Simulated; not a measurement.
# O5Ti2Hg2, r2SCAN +U: a self-consistent calculation at fixed positions

Program: an electronic-structure code (development build), plane waves with its own PAW datasets. The cell is a crystal's, with a point defect. It was generated, and needn't be a real material.

## Input

Lengths are in Å, energies in eV and positions fractional. Keys for the starting density, mixing and convergence are left out.

```yaml
crystal:
  lattice:
    - [2.654824, 4.600946, -0.003923]
    - [-2.659945, 4.603902, -0.004669]
    - [-2.657609, 1.531434, 4.479541]
  atoms:
    - { symbol: O, position: [0.654836, 0.125792, 0.747154] }
    - { symbol: O, position: [0.263637, 0.894688, 0.748829] }
    - { symbol: O, position: [0.735035, 0.089372, 0.280321] }
    - { symbol: O, position: [0.317492, 0.915051, 0.251608] }
    - { symbol: O, position: [0.165178, 0.533636, 0.229605] }
    - { symbol: Ti, position: [0.998379, 0.00474, 0.00537], spin: 1.0 }
    - { symbol: Ti, position: [0.482745, 0.01651, 0.497339], spin: 1.0 }
    - { symbol: Hg, position: [0.223463, 0.531806, 0.712767] }
    - { symbol: Hg, position: [0.729358, 0.520238, 0.223461] }
kpoints:
  mp_grid: { grid: [4, 5, 4], shift: [0.0, 0.0, 0.0] }
magnetization:
  spin_polarized: true
scf:
  occupations: { method: fermi_dirac }
  lower_state_search: "off"
hamiltonian:
  pseudopotentials: { kind: paw }
  xc: r2scan
  hubbard:
    projectors: all-electron-ortho-atomic
    sites: [{ species: Ti, l: d, u_eff: 2.54 }]
total_charge: 1
basis:
  ecutwfc: 500
```

## Result

- Free energy: -35519.2585 eV per cell, -3946.5843 eV per atom (its zero depends on the PAW datasets)
- Energy extrapolated to zero smearing: -35519.2266 eV per cell
- Valence electrons: 93
- k-points at the start of the run: 42
- Spin: collinear, with every site's spin moment under 0.01 μB

Electrons near each atom are the smooth valence density's integral over a sphere (radii in Å: O 0.95, Ti 1.40, Hg 1.40). The spheres may overlap, only waves up to 11 Å⁻¹ are summed, and the values aren't ionic charges.

| Atom | Electrons |
|---|---|
| O 1 | 5.72 |
| O 2 | 5.74 |
| O 3 | 5.74 |
| O 4 | 5.75 |
| O 5 | 5.73 |
| Ti 6 | 11.72 |
| Ti 7 | 11.58 |
| Hg 8 | 18.52 |
| Hg 9 | 18.47 |

Long-wave Fourier components of the smooth valence density, as its integral over the cell times exp(-iG·r), in electrons:

| h k l | d, Å | Re | Im |
|---|---|---|---|
| 0 0 1 | 4.481 | -1.54 | -5.88 |
| 1 1 0 | 4.357 | 5.69 | 5.14 |
| 0 1 1 | 4.355 | -0.18 | 5.03 |
| 1 0 0 | 4.352 | -2.74 | -5.90 |
| 0 1 0 | 3.801 | -1.05 | 4.11 |
| 1 0 -1 | 3.798 | -9.18 | 4.38 |
| 1 1 1 | 3.794 | -9.58 | -3.40 |
| 1 1 -1 | 2.717 | 31.9 | -7.11 |
| 0 1 2 | 2.713 | 26.9 | 6.04 |
| 1 0 1 | 2.713 | 32.2 | 4.51 |
| 1 2 1 | 2.659 | 28.4 | -0.47 |
| 1 -1 -1 | 2.657 | 29.2 | 2.27 |
| 2 1 0 | 2.656 | 22.3 | 6.00 |
| 0 1 -1 | 2.323 | -0.92 | -2.06 |

This state isn't known to be the ground state.
